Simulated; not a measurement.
# Cr3Ho, PBE: a self-consistent calculation at fixed positions

Program: an electronic-structure code (development build), plane waves with its own PAW datasets. The cell is a known structure type with other elements put in, at an estimated volume. It was generated, and needn't be a real material.

## Input

Lengths are in Å, energies in eV and positions fractional. Keys for the starting density, mixing and convergence are left out.

```yaml
crystal:
  lattice:
    - [3.95284716, 0.0, 0.0]
    - [0.0, 3.95284716, 0.0]
    - [0.0, 0.0, 3.95284716]
  atoms:
    - { symbol: Cr, position: [0.0, 0.5, 0.5], spin: 3.0 }
    - { symbol: Cr, position: [0.5, 0.0, 0.5], spin: 3.0 }
    - { symbol: Cr, position: [0.5, 0.5, 0.0], spin: 3.0 }
    - { symbol: Ho, position: [0.0, 0.0, 0.0], spin: 4.0 }
kpoints:
  mp_grid: { grid: [5, 5, 5], shift: [0.5, 0.5, 0.5] }
magnetization:
  spin_polarized: true
scf:
  occupations: { method: gaussian, width: 0.0214 }
hamiltonian:
  pseudopotentials: { kind: paw }
  xc: pbe
basis:
  ecutwfc: 420
```

## Result

- Free energy: -21449.3369 eV per cell, -5362.3342 eV per atom (its zero depends on the PAW datasets)
- Energy extrapolated to zero smearing: -21449.3362 eV per cell
- Valence electrons: 63
- k-points at the start of the run: 63 (the crystal's symmetry wasn't imposed)
- Spin: collinear
- Total spin moment of the cell: about 6.2 μB

Electrons near each atom are the smooth valence density's integral over a sphere (radii in Å: Cr 1.40, Ho 1.40). The spheres may overlap, only waves up to 11 Å⁻¹ are summed, and the values aren't ionic charges. The spin moments are the program's own, from other spheres that don't overlap.

| Atom | Electrons | Spin moment, μB |
|---|---|---|
| Cr 1 | 13.42 | -2.64 |
| Cr 2 | 13.43 | 2.50 |
| Cr 3 | 13.43 | 2.50 |
| Ho 4 | 19.36 | 3.74 |

Long-wave Fourier components of the smooth valence density, as its integral over the cell times exp(-iG·r), in electrons:

| h k l | d, Å | Re | Im |
|---|---|---|---|
| 0 0 1 | 3.953 | 4.95 | 0.00 |
| 0 1 0 | 3.953 | 4.95 | 0.00 |
| 1 0 0 | 3.953 | 4.91 | 0.00 |
| 0 1 1 | 2.795 | 3.90 | 0.00 |
| 0 1 -1 | 2.795 | 3.90 | 0.00 |
| 1 0 1 | 2.795 | 3.90 | 0.00 |
| 1 0 -1 | 2.795 | 3.90 | 0.00 |
| 1 1 0 | 2.795 | 3.90 | 0.00 |
| 1 -1 0 | 2.795 | 3.90 | 0.00 |
| 1 1 1 | 2.282 | 33.3 | 0.00 |
| 1 1 -1 | 2.282 | 33.3 | 0.00 |
| 1 -1 1 | 2.282 | 33.3 | 0.00 |
| 1 -1 -1 | 2.282 | 33.3 | 0.00 |
| 0 0 2 | 1.976 | 28.7 | 0.00 |

This state isn't known to be the ground state. An open f shell has many self-consistent states, and a run often ends in a higher one.
